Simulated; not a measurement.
# Br6Cs2Hg, r2SCAN with spin-orbit coupling: a self-consistent calculation at fixed positions

Program: an electronic-structure code (development build), plane waves with its own PAW datasets. The cell is a known structure type with other elements put in, then strained and with its atoms displaced. It was generated, and needn't be a real material.

## Input

Lengths are in Å, energies in eV and positions fractional. Keys for the starting density, mixing and convergence are left out.

```yaml
crystal:
  lattice:
    - [0.003313, 5.308707, 5.312275]
    - [5.307857, 0.003166, 5.312423]
    - [5.308099, 5.309096, 0.002924]
  atoms:
    - { symbol: Br, position: [0.788349, 0.209091, 0.292965] }
    - { symbol: Br, position: [0.241941, 0.718392, 0.313188] }
    - { symbol: Br, position: [0.243272, 0.782039, 0.718247] }
    - { symbol: Br, position: [0.666197, 0.327363, 0.764042] }
    - { symbol: Br, position: [0.281165, 0.225858, 0.718618] }
    - { symbol: Br, position: [0.811589, 0.728568, 0.24719] }
    - { symbol: Cs, position: [0.297917, 0.2481, 0.198114] }
    - { symbol: Cs, position: [0.752994, 0.726139, 0.752488] }
    - { symbol: Hg, position: [0.971839, 0.038043, 0.998601] }
kpoints:
  mp_grid: { grid: [3, 3, 3], shift: [0.5, 0.5, 0.5] }
magnetization:
  noncollinear: true
  spin_orbit: true
scf:
  occupations: { method: fermi_dirac }
hamiltonian:
  pseudopotentials: { kind: paw_fr }
  xc: r2scan
total_charge: -2
basis:
  ecutwfc: 500
```

## Result

- Free energy: -41886.0743 eV per cell, -4654.0083 eV per atom (its zero depends on the PAW datasets)
- Energy extrapolated to zero smearing: -41886.0743 eV per cell
- Valence electrons: 82
- k-points at the start of the run: 14
- Spin: spinor wavefunctions, with every site's spin moment under 0.01 μB

Electrons near each atom are the smooth valence density's integral over a sphere (radii in Å: Br 1.40, Cs 1.40, Hg 1.40). The spheres may overlap, only waves up to 11 Å⁻¹ are summed, and the values aren't ionic charges.

| Atom | Electrons |
|---|---|
| Br 1 | 6.21 |
| Br 2 | 6.18 |
| Br 3 | 6.17 |
| Br 4 | 6.20 |
| Br 5 | 6.17 |
| Br 6 | 6.21 |
| Cs 7 | 6.75 |
| Cs 8 | 6.73 |
| Hg 9 | 18.62 |

Long-wave Fourier components of the smooth valence density, as its integral over the cell times exp(-iG·r), in electrons:

| h k l | d, Å | Re | Im |
|---|---|---|---|
| 1 1 1 | 6.133 | 18.0 | -0.76 |
| 0 0 1 | 6.128 | 14.3 | 0.89 |
| 0 1 0 | 6.128 | 15.0 | -3.45 |
| 1 0 0 | 6.128 | 15.5 | 1.96 |
| 1 1 0 | 5.311 | 16.0 | 2.23 |
| 1 0 1 | 5.307 | 14.9 | -0.52 |
| 0 1 1 | 5.306 | 14.3 | -7.92 |
| 2 1 1 | 3.755 | 15.4 | 0.57 |
| 1 2 1 | 3.755 | 14.0 | -4.89 |
| 1 1 2 | 3.754 | 15.5 | 5.62 |
| 0 1 -1 | 3.753 | 14.3 | -4.82 |
| 1 0 -1 | 3.753 | 13.5 | 7.67 |
| 1 -1 0 | 3.751 | 15.2 | -1.46 |
| 2 2 1 | 3.203 | 9.46 | -1.06 |

This state isn't known to be the ground state.
